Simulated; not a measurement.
# Rh3Li3O6, r2SCAN: a self-consistent calculation at fixed positions

Program: an electronic-structure code (development build), plane waves with its own PAW datasets. The cell is a slab in vacuum. It was generated, and needn't be a real material.

## Input

Lengths are in Å, energies in eV and positions fractional. Keys for the starting density, mixing and convergence are left out.

```yaml
crystal:
  lattice:
    - [3.100113, 0.0, 0.0]
    - [1.54661, -4.980641, 0.0]
    - [0.0, 0.0, 18.861534]
  atoms:
    - { symbol: Rh, position: [0.061396, 0.01581, 0.016798] }
    - { symbol: Rh, position: [0.501514, 0.131531, 0.160874] }
    - { symbol: Rh, position: [0.959735, 0.253491, 0.292092] }
    - { symbol: Li, position: [0.75578, 0.561274, 0.087419] }
    - { symbol: Li, position: [0.231136, 0.6594, 0.227006] }
    - { symbol: Li, position: [0.715103, 0.740844, 0.356273] }
    - { symbol: O, position: [0.193497, 0.801962, 0.115656] }
    - { symbol: O, position: [0.562044, 0.948592, 0.257079] }
    - { symbol: O, position: [0.148174, 0.981233, 0.400623] }
    - { symbol: O, position: [0.441041, 0.280754, 0.059599] }
    - { symbol: O, position: [0.852066, 0.369726, 0.194623] }
    - { symbol: O, position: [0.26535, 0.51914, 0.330538] }
kpoints:
  mp_grid: { grid: [6, 4, 1], shift: [0.0, 0.0, 0.0] }
magnetization:
  spin_polarized: false
scf:
  occupations: { method: fermi_dirac, width: 0.0164 }
  lower_state_search: "off"
hamiltonian:
  pseudopotentials: { kind: paw }
  xc: r2scan
basis:
  ecutwfc: 500
```

## Result

- Free energy: -23264.6705 eV per cell, -1938.7225 eV per atom (its zero depends on the PAW datasets)
- Energy extrapolated to zero smearing: -23264.6601 eV per cell
- Valence electrons: 96
- k-points at the start of the run: 14
- Spin: not polarised

Electrons near each atom are the smooth valence density's integral over a sphere (radii in Å: Rh 1.40, Li 1.40, O 0.95). The spheres may overlap, only waves up to 11 Å⁻¹ are summed, and the values aren't ionic charges.

| Atom | Electrons |
|---|---|
| Rh 1 | 15.89 |
| Rh 2 | 16.37 |
| Rh 3 | 16.21 |
| Li 4 | 3.28 |
| Li 5 | 3.12 |
| Li 6 | 3.52 |
| O 7 | 5.57 |
| O 8 | 5.63 |
| O 9 | 5.30 |
| O 10 | 5.59 |
| O 11 | 5.73 |
| O 12 | 5.58 |

Long-wave Fourier components of the smooth valence density, as its integral over the cell times exp(-iG·r), in electrons:

| h k l | d, Å | Re | Im |
|---|---|---|---|
| 0 0 1 | 18.861 | 26.2 | -65.3 |
| 0 0 2 | 9.431 | -13.6 | -12.8 |
| 0 0 3 | 6.287 | 13.5 | -3.68 |
| 0 1 0 | 4.981 | 21.8 | -21.5 |
| 0 1 1 | 4.816 | -3.47 | -14.3 |
| 0 1 -1 | 4.816 | 31.4 | 0.72 |
| 0 0 4 | 4.715 | 4.12 | -12.5 |
| 0 1 2 | 4.404 | 5.76 | 3.65 |
| 0 1 -2 | 4.404 | 16.8 | 17.1 |
| 0 1 3 | 3.904 | 10.2 | -7.10 |
| 0 1 -3 | 3.904 | -5.05 | 6.06 |
| 0 0 5 | 3.772 | 2.74 | -0.54 |
| 0 1 4 | 3.424 | 3.62 | -0.62 |
| 0 1 -4 | 3.424 | 9.61 | -13.1 |

This state isn't known to be the ground state.
